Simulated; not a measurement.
# N6AgSn, PBE: a self-consistent calculation at fixed positions

Program: an electronic-structure code (development build), plane waves with its own PAW datasets. The cell is a known structure type with other elements put in, at an estimated volume. It was generated, and needn't be a real material.

## Input

Lengths are in Å, energies in eV and positions fractional. Keys for the starting density, mixing and convergence are left out.

```yaml
crystal:
  lattice:
    - [5.066342, 0.0, 0.0]
    - [-2.462151, 4.48233, 0.0]
    - [0.06699, -2.673118, 4.786797]
  atoms:
    - { symbol: "N", position: [0.2508, 0.8537, 0.7367] }
    - { symbol: "N", position: [0.7492, 0.1463, 0.2633] }
    - { symbol: "N", position: [0.5758, 0.4399, 0.7232] }
    - { symbol: "N", position: [0.4242, 0.5601, 0.2768] }
    - { symbol: "N", position: [0.8644, 0.1243, 0.7376] }
    - { symbol: "N", position: [0.1356, 0.8757, 0.2624] }
    - { symbol: Ag, position: [0.0, 0.0, 0.0] }
    - { symbol: Sn, position: [0.5, 0.0, 0.5] }
kpoints:
  mp_grid: { grid: [4, 5, 4], shift: [0.5, 0.5, 0.5] }
magnetization:
  spin_polarized: false
scf:
  occupations: { method: methfessel_paxton, width: 0.1835 }
  lower_state_search: "off"
hamiltonian:
  pseudopotentials: { kind: paw }
  xc: pbe
basis:
  ecutwfc: 420
```

## Result

- Free energy: -15891.3842 eV per cell, -1986.4230 eV per atom (its zero depends on the PAW datasets)
- Energy extrapolated to zero smearing: -15891.3788 eV per cell
- Valence electrons: 63
- k-points at the start of the run: 40
- Spin: not polarised

Electrons near each atom are the smooth valence density's integral over a sphere (radii in Å: N 1.02, Ag 1.40, Sn 1.40). The spheres may overlap, only waves up to 11 Å⁻¹ are summed, and the values aren't ionic charges.

| Atom | Electrons |
|---|---|
| N 1 | 4.54 |
| N 2 | 4.54 |
| N 3 | 4.49 |
| N 4 | 4.49 |
| N 5 | 4.55 |
| N 6 | 4.55 |
| Ag 7 | 18.42 |
| Sn 8 | 14.09 |

Long-wave Fourier components of the smooth valence density, as its integral over the cell times exp(-iG·r), in electrons:

| h k l | d, Å | Re | Im |
|---|---|---|---|
| 0 0 1 | 4.787 | 2.13 | 0.00 |
| 1 0 0 | 4.301 | 2.94 | 0.00 |
| 1 -1 0 | 4.204 | 3.18 | 0.00 |
| 0 1 -1 | 4.193 | 3.03 | 0.00 |
| 0 1 0 | 3.913 | 27.1 | 0.00 |
| 1 -1 1 | 3.719 | 25.8 | 0.00 |
| 1 0 -1 | 3.687 | 25.6 | 0.00 |
| 1 0 1 | 2.865 | 19.2 | 0.00 |
| 1 -1 -1 | 2.794 | 17.1 | 0.00 |
| 0 1 -2 | 2.714 | 17.0 | 0.00 |
| 1 1 -1 | 2.586 | 12.8 | 0.00 |
| 1 -2 1 | 2.554 | 8.70 | 0.00 |
| 2 -1 0 | 2.532 | 8.82 | 0.00 |
| 0 1 1 | 2.492 | 5.57 | 0.00 |

This state isn't known to be the ground state.
